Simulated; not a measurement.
# Ge2CeRh2, BLYP: a self-consistent calculation at fixed positions

Program: an electronic-structure code (development build), plane waves with its own PAW datasets. The cell is a known structure type with other elements put in, at an estimated volume. It was generated, and needn't be a real material.

## Input

Lengths are in Å, energies in eV and positions fractional. Keys for the starting density, mixing and convergence are left out.

```yaml
crystal:
  lattice:
    - [0.0, 4.163052, 0.0]
    - [4.163052, 0.0, 0.0]
    - [2.081526, 2.081526, -5.214843]
  atoms:
    - { symbol: Ge, position: [0.378, 0.378, 0.244] }
    - { symbol: Ge, position: [0.622, 0.622, 0.756] }
    - { symbol: Ce, position: [0.0, 0.0, 0.0] }
    - { symbol: Rh, position: [0.75, 0.25, 0.5] }
    - { symbol: Rh, position: [0.25, 0.75, 0.5] }
kpoints:
  mp_grid: { grid: [5, 5, 4], shift: [0.0, 0.0, 0.5] }
magnetization:
  spin_polarized: false
scf:
  occupations: { method: gaussian, width: 0.0183 }
  lower_state_search: "off"
hamiltonian:
  pseudopotentials: { kind: paw }
  xc: blyp
basis:
  ecutwfc: 420
```

## Result

- Free energy: -28042.9739 eV per cell, -5608.5948 eV per atom (its zero depends on the PAW datasets)
- Energy extrapolated to zero smearing: -28042.9731 eV per cell
- Valence electrons: 74
- k-points at the start of the run: 30
- Spin: not polarised

Electrons near each atom are the smooth valence density's integral over a sphere (radii in Å: Ge 1.40, Ce 1.40, Rh 1.40). The spheres may overlap, only waves up to 11 Å⁻¹ are summed, and the values aren't ionic charges.

| Atom | Electrons |
|---|---|
| Ge 1 | 13.43 |
| Ge 2 | 13.43 |
| Ce 3 | 9.36 |
| Rh 4 | 16.49 |
| Rh 5 | 16.49 |

Long-wave Fourier components of the smooth valence density, as its integral over the cell times exp(-iG·r), in electrons:

| h k l | d, Å | Re | Im |
|---|---|---|---|
| 0 0 1 | 5.215 | -19.6 | 0.00 |
| 0 1 0 | 3.866 | -9.33 | 0.00 |
| 0 1 1 | 3.866 | -9.33 | 0.00 |
| 1 0 0 | 3.866 | -9.33 | 0.00 |
| 1 0 1 | 3.866 | -9.33 | 0.00 |
| 1 1 1 | 2.944 | 2.38 | 0.00 |
| 1 -1 0 | 2.944 | 2.38 | 0.00 |
| 0 1 2 | 2.668 | 15.7 | 0.00 |
| 0 1 -1 | 2.668 | 15.7 | 0.00 |
| 1 0 2 | 2.668 | 15.7 | 0.00 |
| 1 0 -1 | 2.668 | 15.7 | 0.00 |
| 0 0 2 | 2.607 | 4.32 | 0.00 |
| 1 1 0 | 2.563 | 22.5 | 0.00 |
| 1 1 2 | 2.563 | 22.5 | 0.00 |

This state isn't known to be the ground state.
